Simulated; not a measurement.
# ClBi2O4Yb, PBEsol +U: a self-consistent calculation at fixed positions

Program: an electronic-structure code (development build), plane waves with its own PAW datasets. The cell is strained, with displaced atoms. It was generated, and needn't be a real material.

## Input

Lengths are in Å, energies in eV and positions fractional. Keys for the starting density, mixing and convergence are left out.

```yaml
crystal:
  lattice:
    - [3.517144, -0.048931, 0.081243]
    - [-0.048931, 3.64049, 0.002709]
    - [0.187999, 0.006268, 8.951962]
  atoms:
    - { symbol: Cl, position: [0.943002, 0.068646, 0.520208] }
    - { symbol: Bi, position: [0.494605, 0.478757, 0.72684] }
    - { symbol: Bi, position: [0.477811, 0.482806, 0.275392] }
    - { symbol: O, position: [0.486424, 0.918801, 0.866357] }
    - { symbol: O, position: [0.044319, 0.47729, 0.845592] }
    - { symbol: O, position: [0.527406, 0.993143, 0.158843] }
    - { symbol: O, position: [0.01162, 0.4919, 0.139527] }
    - { symbol: Yb, position: [0.980506, 0.026083, 0.998644] }
kpoints:
  mp_grid: { grid: [5, 5, 2], shift: [0.5, 0.0, 0.0] }
magnetization:
  spin_polarized: true
scf:
  occupations: { method: cold, width: 0.1355 }
hamiltonian:
  pseudopotentials: { kind: paw }
  xc: pbesol
  hubbard:
    projectors: all-electron-ortho-atomic
    sites: [{ species: Yb, l: f, u_eff: 5.23 }]
    double_counting: amf
basis:
  ecutwfc: 420
```

## Result

- Free energy: -41468.4377 eV per cell, -5183.5547 eV per atom (its zero depends on the PAW datasets)
- Energy extrapolated to zero smearing: -41468.4377 eV per cell
- Valence electrons: 85
- k-points at the start of the run: 26
- Spin: collinear
- Total spin moment of the cell: about 1.0 μB

Electrons near each atom are the smooth valence density's integral over a sphere (radii in Å: Cl 1.28, Bi 1.40, O 0.95, Yb 1.40). The spheres may overlap, only waves up to 11 Å⁻¹ are summed, and the values aren't ionic charges. The spin moments are the program's own, from other spheres that don't overlap.

| Atom | Electrons | Spin moment, μB |
|---|---|---|
| Cl 1 | 6.23 | 0.00 |
| Bi 2 | 13.29 | 0.00 |
| Bi 3 | 13.05 | 0.00 |
| O 4 | 5.83 | 0.00 |
| O 5 | 5.91 | 0.00 |
| O 6 | 5.83 | 0.00 |
| O 7 | 5.82 | 0.00 |
| Yb 8 | 22.51 | 0.98 |

Eigenvalues of the Hubbard occupation matrices (spin up; spin down):

- Yb 8 4f: 1.00 1.00 1.00 1.00 1.00 1.00 1.00; 0.03 1.00 1.00 1.00 1.00 1.00 1.00

Long-wave Fourier components of the smooth valence density, as its integral over the cell times exp(-iG·r), in electrons:

| h k l | d, Å | Re | Im |
|---|---|---|---|
| 0 0 1 | 8.945 | 26.1 | 0.83 |
| 0 0 2 | 4.473 | -1.49 | -0.52 |
| 0 1 0 | 3.639 | 2.75 | -5.36 |
| 1 0 0 | 3.514 | 3.47 | 0.85 |
| 0 1 1 | 3.374 | 15.3 | -0.20 |
| 0 1 -1 | 3.368 | 16.7 | 0.91 |
| 1 0 1 | 3.321 | 16.8 | 1.20 |
| 1 0 -1 | 3.222 | 15.2 | -0.91 |
| 0 0 3 | 2.982 | 3.51 | 2.37 |
| 0 1 2 | 2.826 | 30.5 | -2.79 |
| 1 0 2 | 2.824 | 34.8 | 2.93 |
| 0 1 -2 | 2.820 | 34.3 | -1.58 |
| 1 0 -2 | 2.706 | 28.8 | 5.55 |
| 1 -1 0 | 2.563 | 13.7 | 10.3 |

This state isn't known to be the ground state.
